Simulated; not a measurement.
# F6NiPt, revPBE: a self-consistent calculation at fixed positions

Program: an electronic-structure code (development build), plane waves with its own PAW datasets. The cell is a crystal's, with a point defect. It was generated, and needn't be a real material.

## Input

Lengths are in Å, energies in eV and positions fractional. Keys for the starting density, mixing and convergence are left out.

```yaml
crystal:
  lattice:
    - [4.980405, -0.111963, 0.027701]
    - [-2.587165, 4.465423, -0.062117]
    - [-2.496902, 1.474244, 4.657176]
  atoms:
    - { symbol: F, position: [0.507935, 0.505725, 0.49461] }
    - { symbol: Ni, position: [0.206911, 0.092199, 0.723275] }
    - { symbol: F, position: [0.874005, 0.365977, 0.765502] }
    - { symbol: F, position: [0.646123, 0.74614, 0.756341] }
    - { symbol: F, position: [0.737811, 0.880815, 0.271576] }
    - { symbol: F, position: [0.123061, 0.639663, 0.217713] }
    - { symbol: F, position: [0.412312, 0.21087, 0.308156] }
    - { symbol: Pt, position: [0.025642, 0.030209, 0.043777] }
kpoints:
  mp_grid: { grid: [5, 4, 4], shift: [0.5, 0.5, 0.0] }
magnetization:
  spin_polarized: false
scf:
  occupations: { method: fermi_dirac, width: 0.0454 }
  lower_state_search: "off"
hamiltonian:
  pseudopotentials: { kind: paw }
  xc: revpbe
basis:
  ecutwfc: 420
```

## Result

- Free energy: -23221.3910 eV per cell, -2902.6739 eV per atom (its zero depends on the PAW datasets)
- Energy extrapolated to zero smearing: -23221.3487 eV per cell
- Valence electrons: 78
- k-points at the start of the run: 40
- Spin: not polarised

Electrons near each atom are the smooth valence density's integral over a sphere (radii in Å: F 0.96, Ni 1.38, Pt 1.40). The spheres may overlap, only waves up to 11 Å⁻¹ are summed, and the values aren't ionic charges.

| Atom | Electrons |
|---|---|
| F 1 | 6.55 |
| Ni 2 | 17.22 |
| F 3 | 6.65 |
| F 4 | 6.59 |
| F 5 | 6.64 |
| F 6 | 6.62 |
| F 7 | 6.69 |
| Pt 8 | 17.46 |

Long-wave Fourier components of the smooth valence density, as its integral over the cell times exp(-iG·r), in electrons:

| h k l | d, Å | Re | Im |
|---|---|---|---|
| 0 0 1 | 4.686 | 3.79 | 5.66 |
| 0 1 0 | 4.230 | 17.5 | -6.11 |
| 1 -1 -1 | 4.191 | -2.53 | -3.36 |
| 1 0 0 | 4.069 | 10.3 | -8.47 |
| 1 -1 0 | 3.774 | 27.9 | -7.22 |
| 0 1 1 | 3.697 | 22.2 | 4.04 |
| 1 0 -1 | 3.642 | 16.5 | -2.17 |
| 0 1 -1 | 2.777 | 2.70 | -1.92 |
| 1 -1 -2 | 2.724 | 6.38 | 9.66 |
| 1 0 1 | 2.707 | 19.4 | 2.69 |
| 1 -2 -1 | 2.580 | -5.11 | -1.46 |
| 2 -1 -1 | 2.488 | -6.53 | 3.70 |
| 1 1 0 | 2.482 | -0.81 | -11.6 |
| 1 -1 1 | 2.394 | 3.76 | 8.72 |

This state isn't known to be the ground state.
